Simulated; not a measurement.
# IPd, r2SCAN: a self-consistent calculation at fixed positions

Program: an electronic-structure code (development build), plane waves with its own PAW datasets. The cell is a known structure type with other elements put in, at an estimated volume. It was generated, and needn't be a real material.

## Input

Lengths are in Å, energies in eV and positions fractional. Keys for the starting density, mixing and convergence are left out.

```yaml
crystal:
  lattice:
    - [3.470796, 0.0, 0.0]
    - [0.0, 3.470796, 0.0]
    - [0.0, 0.0, 4.246163]
  atoms:
    - { symbol: I, position: [0.0, 0.0, 0.0] }
    - { symbol: Pd, position: [0.5, 0.5, 0.5] }
kpoints:
  mp_grid: { grid: [5, 5, 4], shift: [0.5, 0.5, 0.5] }
magnetization:
  spin_polarized: false
scf:
  occupations: { method: cold, width: 0.0675 }
  lower_state_search: "off"
hamiltonian:
  pseudopotentials: { kind: paw }
  xc: r2scan
basis:
  ecutwfc: 500
```

## Result

- Free energy: -14512.7124 eV per cell, -7256.3562 eV per atom (its zero depends on the PAW datasets)
- Energy extrapolated to zero smearing: -14512.7132 eV per cell
- Valence electrons: 35
- k-points at the start of the run: 12
- Spin: not polarised

Electrons near each atom are the smooth valence density's integral over a sphere (radii in Å: I 1.40, Pd 1.40). The spheres may overlap, only waves up to 11 Å⁻¹ are summed, and the values aren't ionic charges.

| Atom | Electrons |
|---|---|
| I 1 | 14.97 |
| Pd 2 | 16.92 |

Long-wave Fourier components of the smooth valence density, as its integral over the cell times exp(-iG·r), in electrons:

| h k l | d, Å | Re | Im |
|---|---|---|---|
| 0 0 1 | 4.246 | -1.59 | 0.00 |
| 0 1 0 | 3.471 | -1.63 | 0.00 |
| 1 0 0 | 3.471 | -1.63 | 0.00 |
| 0 1 1 | 2.687 | 19.7 | 0.00 |
| 0 1 -1 | 2.687 | 19.7 | 0.00 |
| 1 0 1 | 2.687 | 19.7 | 0.00 |
| 1 0 -1 | 2.687 | 19.7 | 0.00 |
| 1 1 0 | 2.454 | 18.0 | 0.00 |
| 1 -1 0 | 2.454 | 18.0 | 0.00 |
| 1 1 1 | 2.125 | -1.19 | 0.00 |
| 1 1 -1 | 2.125 | -1.19 | 0.00 |
| 1 -1 1 | 2.125 | -1.19 | 0.00 |
| 1 -1 -1 | 2.125 | -1.19 | 0.00 |
| 0 0 2 | 2.123 | 15.1 | 0.00 |

This state isn't known to be the ground state.
